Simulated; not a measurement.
# Ba4Sb3Zn2, a composed functional: a self-consistent calculation at fixed positions

Program: an electronic-structure code (development build), plane waves with its own PAW datasets. The cell is a crystal's, with a point defect. It was generated, and needn't be a real material.

## Input

Lengths are in Å, energies in eV and positions fractional. Keys for the starting density, mixing and convergence are left out.

```yaml
crystal:
  lattice:
    - [-0.062422, 0.053574, 6.924756]
    - [7.131257, -3.602779, 3.371317]
    - [7.088063, 3.39523, -3.498077]
  atoms:
    - { symbol: Ba, position: [0.302039, 0.031988, 0.682681] }
    - { symbol: Ba, position: [0.70966, 0.941239, 0.332759] }
    - { symbol: Ba, position: [0.208465, 0.668502, 0.063129] }
    - { symbol: Ba, position: [0.743092, 0.354645, 0.913698] }
    - { symbol: Sb, position: [0.290247, 0.830401, 0.413561] }
    - { symbol: Sb, position: [0.685494, 0.196702, 0.614022] }
    - { symbol: Sb, position: [0.238958, 0.389842, 0.815984] }
    - { symbol: Zn, position: [0.215106, 0.494862, 0.503901] }
    - { symbol: Zn, position: [0.770475, 0.4925, 0.524356] }
kpoints:
  mp_grid: { grid: [4, 3, 3], shift: [0.5, 0.0, 0.5] }
magnetization:
  spin_polarized: false
scf:
  occupations: { method: fermi_dirac }
  lower_state_search: "off"
hamiltonian:
  pseudopotentials: { kind: paw }
  xc: { exchange: slater, correlation: pbe }
basis:
  ecutwfc: 420
```

## Result

- Free energy: -48126.2370 eV per cell, -5347.3597 eV per atom (its zero depends on the PAW datasets)
- Energy extrapolated to zero smearing: -48126.1620 eV per cell
- Valence electrons: 109
- k-points at the start of the run: 18
- Spin: not polarised

Electrons near each atom are the smooth valence density's integral over a sphere (radii in Å: Ba 1.40, Sb 1.40, Zn 1.40). The spheres may overlap, only waves up to 11 Å⁻¹ are summed, and the values aren't ionic charges.

| Atom | Electrons |
|---|---|
| Ba 1 | 7.32 |
| Ba 2 | 7.33 |
| Ba 3 | 7.32 |
| Ba 4 | 7.40 |
| Sb 5 | 13.10 |
| Sb 6 | 13.14 |
| Sb 7 | 13.28 |
| Zn 8 | 11.29 |
| Zn 9 | 11.16 |

Long-wave Fourier components of the smooth valence density, as its integral over the cell times exp(-iG·r), in electrons:

| h k l | d, Å | Re | Im |
|---|---|---|---|
| 0 1 1 | 7.106 | 26.8 | -15.3 |
| 0 1 0 | 6.390 | -15.2 | -8.40 |
| 1 0 -1 | 6.268 | 4.58 | -2.40 |
| 0 0 1 | 6.242 | -31.1 | 17.0 |
| 1 1 0 | 6.181 | 9.86 | 9.54 |
| 1 0 0 | 4.977 | -5.65 | -12.1 |
| 1 1 -1 | 4.902 | 0.93 | 10.5 |
| 1 -1 -1 | 4.142 | 11.8 | 1.64 |
| 1 2 0 | 4.050 | 16.3 | -3.91 |
| 1 0 -2 | 4.020 | -10.2 | 2.19 |
| 1 1 1 | 4.014 | -7.23 | 0.04 |
| 0 2 1 | 3.987 | -14.3 | 1.54 |
| 1 -1 -2 | 3.942 | -7.63 | -14.4 |
| 0 1 2 | 3.880 | -27.5 | 5.39 |

This state isn't known to be the ground state.
